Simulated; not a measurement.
# N2Zn2Li2, a composed functional: a self-consistent calculation at fixed positions

Program: an electronic-structure code (development build), plane waves with its own PAW datasets. The cell is strained, with displaced atoms. It was generated, and needn't be a real material.

## Input

Lengths are in Å, energies in eV and positions fractional. Keys for the starting density, mixing and convergence are left out.

```yaml
crystal:
  lattice:
    - [-2.406235, 4.914608, 2.450292]
    - [2.498078, 0.001164, 2.539806]
    - [2.429385, 2.43395, 0.069857]
  atoms:
    - { symbol: "N", position: [0.981449, 0.001059, 0.024077] }
    - { symbol: "N", position: [0.506557, 0.498534, 0.984775] }
    - { symbol: Zn, position: [0.372505, 0.145269, 0.750099] }
    - { symbol: Zn, position: [0.891635, 0.627667, 0.72148] }
    - { symbol: Li, position: [0.140375, 0.407108, 0.194282] }
    - { symbol: Li, position: [0.594486, 0.870568, 0.282973] }
kpoints:
  mp_grid: { grid: [2, 4, 5], shift: [0, 0, 0] }
magnetization:
  spin_polarized: false
scf:
  occupations: { method: fermi_dirac }
hamiltonian:
  pseudopotentials: { kind: paw }
  xc:
    exchange: hjs_pbesol
    correlation: pbesol
    exx: { coeff: 0.304, omega: 0.177 }
basis:
  ecutwfc: 420
```

## Result

The hybrid ran on the mesh above. Its free energy and density were then corrected to a 3×6×6 mesh, by adding the change that a PBEsol run showed between the two meshes.

- Free energy: -7758.0572 eV per cell, -1293.0095 eV per atom (its zero depends on the PAW datasets)
- Valence electrons: 40
- k-points at the start of the run: 22
- Spin: not polarised

Electrons near each atom are the smooth valence density's integral over a sphere (radii in Å: N 1.02, Zn 1.40, Li 1.40). The spheres may overlap, only waves up to 11 Å⁻¹ are summed, and the values aren't ionic charges.

| Atom | Electrons |
|---|---|
| N 1 | 4.84 |
| N 2 | 4.84 |
| Zn 3 | 11.60 |
| Zn 4 | 11.74 |
| Li 5 | 3.63 |
| Li 6 | 3.75 |

Long-wave Fourier components of the smooth valence density, as the integral over the cell of the density times exp(-iG·r), in electrons:

| h k l | d, Å | Re | Im |
|---|---|---|---|
| 1 0 0 | 5.620 | 0.35 | -0.73 |
| 0 1 0 | 3.016 | -0.98 | -0.34 |
| 0 1 1 | 2.979 | 1.27 | -3.04 |
| 1 0 1 | 2.924 | 0.06 | -1.00 |
| 1 1 1 | 2.880 | 6.23 | -12.7 |
| 1 -1 0 | 2.878 | 6.73 | -12.5 |
| 2 0 0 | 2.810 | 8.29 | 13.1 |
| 0 0 1 | 2.773 | 5.29 | 12.4 |
| 1 1 0 | 2.480 | -12.6 | 2.11 |
| 2 0 1 | 2.445 | -12.7 | -0.28 |
| 1 -1 -1 | 2.439 | -12.4 | 1.05 |
| 2 1 1 | 2.283 | 0.54 | 0.07 |
| 2 -1 0 | 2.266 | -1.41 | -1.26 |
| 1 0 -1 | 2.201 | -0.82 | -1.27 |

This state isn't known to be the ground state.
